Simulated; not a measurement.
# FeSnAg2S4, r2SCAN +U: a self-consistent calculation at fixed positions

Program: an electronic-structure code (development build), plane waves with its own PAW datasets. The cell is strained, with displaced atoms. It was generated, and needn't be a real material.

## Input

Lengths are in Å, energies in eV and positions fractional. Keys for the starting density, mixing and convergence are left out.

```yaml
crystal:
  lattice:
    - [0.100987, 5.795811, 0.083049]
    - [5.898064, 0.100987, 0.145623]
    - [2.860498, 2.869112, -5.420642]
  atoms:
    - { symbol: Fe, position: [0.995311, 0.02529, 0.994189] }
    - { symbol: Sn, position: [0.496893, 0.481307, 0.996523] }
    - { symbol: Ag, position: [0.269598, 0.748102, 0.483496] }
    - { symbol: Ag, position: [0.721966, 0.240515, 0.529326] }
    - { symbol: S, position: [0.35439, 0.43056, 0.760861] }
    - { symbol: S, position: [0.626419, 0.107408, 0.280962] }
    - { symbol: S, position: [0.888408, 0.884688, 0.72325] }
    - { symbol: S, position: [0.124748, 0.631358, 0.238007] }
kpoints:
  mp_grid: { grid: [4, 4, 3], shift: [0.5, 0.0, 0.0] }
magnetization:
  spin_polarized: true
scf:
  occupations: { method: fermi_dirac }
hamiltonian:
  pseudopotentials: { kind: paw }
  xc: r2scan
  hubbard:
    projectors: all-electron-ortho-atomic
    sites: [{ species: Fe, l: d, u_eff: 6.39 }]
basis:
  ecutwfc: 500
```

## Result

- Free energy: -29355.8516 eV per cell, -3669.4815 eV per atom (its zero depends on the PAW datasets)
- Energy extrapolated to zero smearing: -29355.8499 eV per cell
- Valence electrons: 92
- k-points at the start of the run: 24
- Spin: collinear
- Total spin moment of the cell: about 4.0 μB

Electrons near each atom are the smooth valence density's integral over a sphere (radii in Å: Fe 1.40, Sn 1.40, Ag 1.40, S 1.32). The spheres may overlap, only waves up to 11 Å⁻¹ are summed, and the values aren't ionic charges. The spin moments are the program's own, from other spheres that don't overlap.

| Atom | Electrons | Spin moment, μB |
|---|---|---|
| Fe 1 | 14.84 | 3.65 |
| Sn 2 | 12.29 | 0.00 |
| Ag 3 | 18.29 | 0.01 |
| Ag 4 | 18.15 | 0.01 |
| S 5 | 5.64 | 0.00 |
| S 6 | 5.41 | 0.01 |
| S 7 | 5.35 | 0.00 |
| S 8 | 5.36 | 0.01 |

Eigenvalues of the Hubbard occupation matrices (spin up; spin down):

- Fe 1 3d: 1.00 1.00 1.00 1.00 1.00; 0.02 0.03 0.06 0.07 0.99

Long-wave Fourier components of the smooth valence density, as its integral over the cell times exp(-iG·r), in electrons:

| h k l | d, Å | Re | Im |
|---|---|---|---|
| 0 0 1 | 5.528 | -8.41 | 2.10 |
| 0 1 0 | 5.308 | 3.10 | -1.79 |
| 1 0 0 | 5.189 | -1.43 | -0.56 |
| 0 1 1 | 5.096 | 4.32 | -4.15 |
| 1 0 1 | 5.074 | 3.61 | -0.61 |
| 1 1 1 | 4.200 | -7.44 | 0.57 |
| 1 -1 0 | 4.062 | -7.77 | 3.71 |
| 1 1 0 | 3.437 | 48.9 | 14.3 |
| 1 -1 1 | 3.297 | 46.0 | 12.5 |
| 1 1 2 | 3.260 | 45.7 | -11.3 |
| 1 -1 -1 | 3.251 | 46.9 | -9.96 |
| 0 1 -1 | 3.196 | -2.22 | -2.52 |
| 1 0 -1 | 3.149 | 10.3 | -0.87 |
| 1 0 2 | 3.071 | 6.15 | -0.92 |

This state isn't known to be the ground state.
